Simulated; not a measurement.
# In2Pt2, a composed functional: a self-consistent calculation at fixed positions

Program: an electronic-structure code (development build), plane waves with its own PAW datasets. The cell is a known structure type with other elements put in, then strained and with its atoms displaced. It was generated, and needn't be a real material.

## Input

Lengths are in Å, energies in eV and positions fractional. Keys for the starting density, mixing and convergence are left out.

```yaml
crystal:
  lattice:
    - [3.790223, 0.032529, -0.042928]
    - [-1.86694, 3.259959, 0.050496]
    - [-0.069173, 0.054019, 6.11273]
  atoms:
    - { symbol: In, position: [0.33662, 0.738105, 0.988025] }
    - { symbol: In, position: [0.677586, 0.383091, 0.516853] }
    - { symbol: Pt, position: [0.33946, 0.681616, 0.359754] }
    - { symbol: Pt, position: [0.72544, 0.341791, 0.862782] }
kpoints:
  mp_grid: { grid: [5, 6, 3], shift: [0.5, 0.0, 0.5] }
magnetization:
  spin_polarized: false
scf:
  occupations: { method: methfessel_paxton, width: 0.1026 }
  lower_state_search: "off"
hamiltonian:
  pseudopotentials: { kind: paw }
  xc: { exchange: b88, correlation: none }
basis:
  ecutwfc: 420
```

## Result

- Free energy: -35946.7918 eV per cell, -8986.6980 eV per atom (its zero depends on the PAW datasets)
- Energy extrapolated to zero smearing: -35946.7920 eV per cell
- Valence electrons: 62
- k-points at the start of the run: 46
- Spin: not polarised

Electrons near each atom are the smooth valence density's integral over a sphere (radii in Å: In 1.40, Pt 1.40). The spheres may overlap, only waves up to 11 Å⁻¹ are summed, and the values aren't ionic charges.

| Atom | Electrons |
|---|---|
| In 1 | 12.78 |
| In 2 | 12.64 |
| Pt 3 | 17.58 |
| Pt 4 | 18.04 |

Long-wave Fourier components of the smooth valence density, as its integral over the cell times exp(-iG·r), in electrons:

| h k l | d, Å | Re | Im |
|---|---|---|---|
| 0 0 1 | 6.111 | 0.25 | 1.81 |
| 1 0 0 | 3.305 | -16.0 | 2.07 |
| 0 1 0 | 3.276 | -18.0 | 3.44 |
| 1 -1 0 | 3.255 | -23.9 | -1.07 |
| 0 0 2 | 3.055 | 11.2 | 21.4 |
| 1 0 -1 | 2.920 | 17.1 | -2.78 |
| 0 1 1 | 2.909 | 18.1 | -1.35 |
| 1 -1 -1 | 2.908 | -18.1 | 3.22 |
| 1 0 1 | 2.894 | -13.1 | 2.21 |
| 0 1 -1 | 2.865 | -10.1 | 1.83 |
| 1 -1 1 | 2.840 | 7.07 | -1.18 |
| 1 -1 -2 | 2.260 | -1.44 | 7.81 |
| 1 0 -2 | 2.256 | -4.90 | 5.40 |
| 0 1 2 | 2.255 | -5.28 | -5.03 |

This state isn't known to be the ground state.
